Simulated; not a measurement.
# CB2TbNi2, PBE: a self-consistent calculation at fixed positions

Program: an electronic-structure code (development build), plane waves with its own PAW datasets. The cell matches entry 1521228 of the Crystallography Open Database, at 1.026 times its volume per atom.

## Input

Lengths are in Å, energies in eV and positions fractional. Keys for the starting density, mixing and convergence are left out.

```yaml
crystal:
  lattice:
    - [-1.78893703, 1.78893703, 5.26884103]
    - [1.78893703, -1.78893703, 5.26884103]
    - [1.78893703, 1.78893703, -5.26884103]
  atoms:
    - { symbol: C, position: [0.0, 0.0, 0.0] }
    - { symbol: B, position: [0.1425, 0.1425, 0.0] }
    - { symbol: B, position: [0.8575, 0.8575, 0.0] }
    - { symbol: Tb, position: [0.5, 0.5, 0.0], spin: 6, spin_axis: [0.23141, 0.69423, -0.68154] }
    - { symbol: Ni, position: [0.75, 0.25, 0.5], spin: 2, spin_axis: [-0.31968, -0.10656, 0.94151] }
    - { symbol: Ni, position: [0.25, 0.75, 0.5], spin: 2, spin_axis: [0.23141, 0.69423, -0.68154] }
kpoints:
  mp_grid: { grid: [5, 5, 7], shift: [0.5, 0.5, 0.5] }
magnetization:
  noncollinear: true
  spin_orbit: false
scf:
  occupations: { method: fermi_dirac }
hamiltonian:
  pseudopotentials: { kind: paw }
  xc: pbe
basis:
  ecutwfc: 420
```

## Result

- Free energy: -22189.0389 eV per cell, -3698.1731 eV per atom (its zero depends on the PAW datasets)
- Energy extrapolated to zero smearing: -22188.9195 eV per cell
- Valence electrons: 65
- k-points at the start of the run: 54
- Spin: spinor wavefunctions
- Total spin moment of the cell: about (1.4, 4.1, -4.0) μB

Electrons near each atom are the smooth valence density's integral over a sphere (radii in Å: C 1.06, B 1.15, Tb 1.40, Ni 1.38). The spheres may overlap, only waves up to 11 Å⁻¹ are summed, and the values aren't ionic charges. The spin moments are the program's own, under a smooth weight round each atom that overlaps its neighbours', so an atom can show some of a neighbour's spin and they needn't add up to the total.

| Atom | Electrons | Spin moment (x, y, z), μB |
|---|---|---|
| C 1 | 4.21 | 0.01, 0.02, -0.02 |
| B 2 | 3.32 | 0.00, -0.01, 0.01 |
| B 3 | 3.32 | 0.00, -0.01, 0.01 |
| Tb 4 | 16.89 | 1.31, 3.94, -3.86 |
| Ni 5 | 18.06 | 0.00, 0.01, -0.01 |
| Ni 6 | 18.06 | 0.00, 0.01, -0.01 |

Long-wave Fourier components of the smooth valence density, as its integral over the cell times exp(-iG·r), in electrons:

| h k l | d, Å | Re | Im |
|---|---|---|---|
| 1 1 -1 | 5.269 | -14.5 | 0.00 |
| 0 1 -1 | 3.388 | -7.84 | 0.00 |
| 0 1 0 | 3.388 | -7.84 | 0.00 |
| 1 0 0 | 3.388 | -7.84 | 0.00 |
| 1 0 -1 | 3.388 | -7.84 | 0.00 |
| 2 2 -2 | 2.634 | 35.8 | 0.00 |
| 0 0 1 | 2.530 | -10.8 | 0.00 |
| 1 -1 0 | 2.530 | -10.8 | 0.00 |
| 1 2 -2 | 2.506 | -9.65 | 0.00 |
| 1 2 -1 | 2.506 | -9.65 | 0.00 |
| 2 1 -1 | 2.506 | -9.65 | 0.00 |
| 2 1 -2 | 2.506 | -9.65 | 0.00 |
| 0 2 -1 | 2.281 | 33.3 | 0.00 |
| 1 1 0 | 2.281 | 33.3 | 0.00 |

This state isn't known to be the ground state. An open f shell has many self-consistent states, and a run often ends in a higher one.
